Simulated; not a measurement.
# Sn3NiSr, a composed functional: a self-consistent calculation at fixed positions

Program: an electronic-structure code (development build), plane waves with its own PAW datasets. The cell matches entry 1523462 of the Crystallography Open Database, at 1.019 times its volume per atom.

## Input

Lengths are in Å, energies in eV and positions fractional. Keys for the starting density, mixing and convergence are left out.

```yaml
crystal:
  lattice:
    - [0.0, 4.769852, 0.0]
    - [4.769852, 0.0, 0.0]
    - [2.384926, 2.384926, -5.474261]
  atoms:
    - { symbol: Sn, position: [0.75, 0.25, 0.5] }
    - { symbol: Sn, position: [0.25, 0.75, 0.5] }
    - { symbol: Sn, position: [0.429, 0.429, 0.142] }
    - { symbol: Ni, position: [0.659, 0.659, 0.682] }
    - { symbol: Sr, position: [0.0, 0.0, 0.0] }
kpoints:
  mp_grid: { grid: [4, 4, 4], shift: [0.0, 0.0, 0.5] }
magnetization:
  spin_polarized: false
scf:
  occupations: { method: fermi_dirac }
  lower_state_search: "off"
hamiltonian:
  pseudopotentials: { kind: paw }
  xc:
    exchange: { pbe: { weight: 1.0, kappa: 0.465, mu: 0.1464 } }
    correlation: pbe
basis:
  ecutwfc: 420
```

## Result

- Free energy: -27170.5695 eV per cell, -5434.1139 eV per atom (its zero depends on the PAW datasets)
- Energy extrapolated to zero smearing: -27170.5495 eV per cell
- Valence electrons: 70
- k-points at the start of the run: 11
- Spin: not polarised

Electrons near each atom are the smooth valence density's integral over a sphere (radii in Å: Sn 1.40, Ni 1.38, Sr 1.40). The spheres may overlap, only waves up to 11 Å⁻¹ are summed, and the values aren't ionic charges.

| Atom | Electrons |
|---|---|
| Sn 1 | 12.29 |
| Sn 2 | 12.29 |
| Sn 3 | 12.31 |
| Ni 4 | 17.70 |
| Sr 5 | 8.04 |

Long-wave Fourier components of the smooth valence density, as its integral over the cell times exp(-iG·r), in electrons:

| h k l | d, Å | Re | Im |
|---|---|---|---|
| 0 0 1 | 5.474 | -15.2 | 5.94 |
| 0 1 0 | 4.373 | -11.5 | 8.66 |
| 0 1 1 | 4.373 | -11.5 | -8.66 |
| 1 0 0 | 4.373 | -11.5 | 8.66 |
| 1 0 1 | 4.373 | -11.5 | -8.66 |
| 1 1 1 | 3.373 | 10.6 | 0.00 |
| 1 -1 0 | 3.373 | 10.6 | 0.00 |
| 0 1 2 | 2.898 | 15.8 | 5.76 |
| 0 1 -1 | 2.898 | 15.8 | -5.76 |
| 1 0 2 | 2.898 | 15.8 | 5.76 |
| 1 0 -1 | 2.898 | 15.8 | -5.76 |
| 1 1 0 | 2.872 | 19.3 | -6.03 |
| 1 1 2 | 2.872 | 19.3 | 6.03 |
| 1 -1 1 | 2.872 | 19.3 | 6.03 |

This state isn't known to be the ground state.
